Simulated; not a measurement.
# SrGe2Cd2, r2SCAN: a self-consistent calculation at fixed positions

Program: an electronic-structure code (development build), plane waves with its own PAW datasets. The cell is strained, with displaced atoms. It was generated, and needn't be a real material.

## Input

Lengths are in Å, energies in eV and positions fractional. Keys for the starting density, mixing and convergence are left out.

```yaml
crystal:
  lattice:
    - [0.090352, 4.555988, -0.06519]
    - [4.556307, 0.090352, -0.105571]
    - [2.457955, 2.406302, -6.024251]
  atoms:
    - { symbol: Sr, position: [0.003448, 0.059983, 0.962562] }
    - { symbol: Ge, position: [0.401111, 0.388858, 0.211565] }
    - { symbol: Ge, position: [0.726479, 0.554728, 0.763199] }
    - { symbol: Cd, position: [0.710609, 0.278176, 0.530649] }
    - { symbol: Cd, position: [0.193408, 0.849565, 0.487599] }
kpoints:
  mp_grid: { grid: [4, 4, 3], shift: [0.5, 0.0, 0.0] }
magnetization:
  spin_polarized: false
scf:
  occupations: { method: cold, width: 0.1358 }
  lower_state_search: "off"
hamiltonian:
  pseudopotentials: { kind: paw }
  xc: r2scan
basis:
  ecutwfc: 500
```

## Result

- Free energy: -28696.9350 eV per cell, -5739.3870 eV per atom (its zero depends on the PAW datasets)
- Energy extrapolated to zero smearing: -28696.9326 eV per cell
- Valence electrons: 78
- k-points at the start of the run: 24
- Spin: not polarised

Electrons near each atom are the smooth valence density's integral over a sphere (radii in Å: Sr 1.40, Ge 1.40, Cd 1.40). The spheres may overlap, only waves up to 11 Å⁻¹ are summed, and the values aren't ionic charges.

| Atom | Electrons |
|---|---|
| Sr 1 | 8.07 |
| Ge 2 | 12.91 |
| Ge 3 | 13.26 |
| Cd 4 | 18.82 |
| Cd 5 | 18.98 |

Long-wave Fourier components of the smooth valence density, as its integral over the cell times exp(-iG·r), in electrons:

| h k l | d, Å | Re | Im |
|---|---|---|---|
| 0 0 1 | 5.933 | -23.6 | 4.16 |
| 0 1 1 | 4.314 | -10.3 | -3.33 |
| 1 0 1 | 4.289 | -19.8 | 6.60 |
| 1 0 0 | 4.212 | -2.97 | 5.05 |
| 0 1 0 | 4.186 | -7.07 | -8.60 |
| 1 1 1 | 3.282 | -3.14 | 0.71 |
| 1 -1 0 | 3.158 | -1.35 | -25.1 |
| 0 1 2 | 3.054 | 16.0 | 5.34 |
| 1 0 2 | 3.026 | 16.9 | 2.59 |
| 0 0 2 | 2.966 | 11.4 | -3.82 |
| 1 0 -1 | 2.946 | 19.4 | -7.12 |
| 1 1 2 | 2.937 | 35.9 | -5.62 |
| 0 1 -1 | 2.921 | 1.54 | 1.26 |
| 1 1 0 | 2.811 | 29.6 | -4.32 |

This state isn't known to be the ground state.
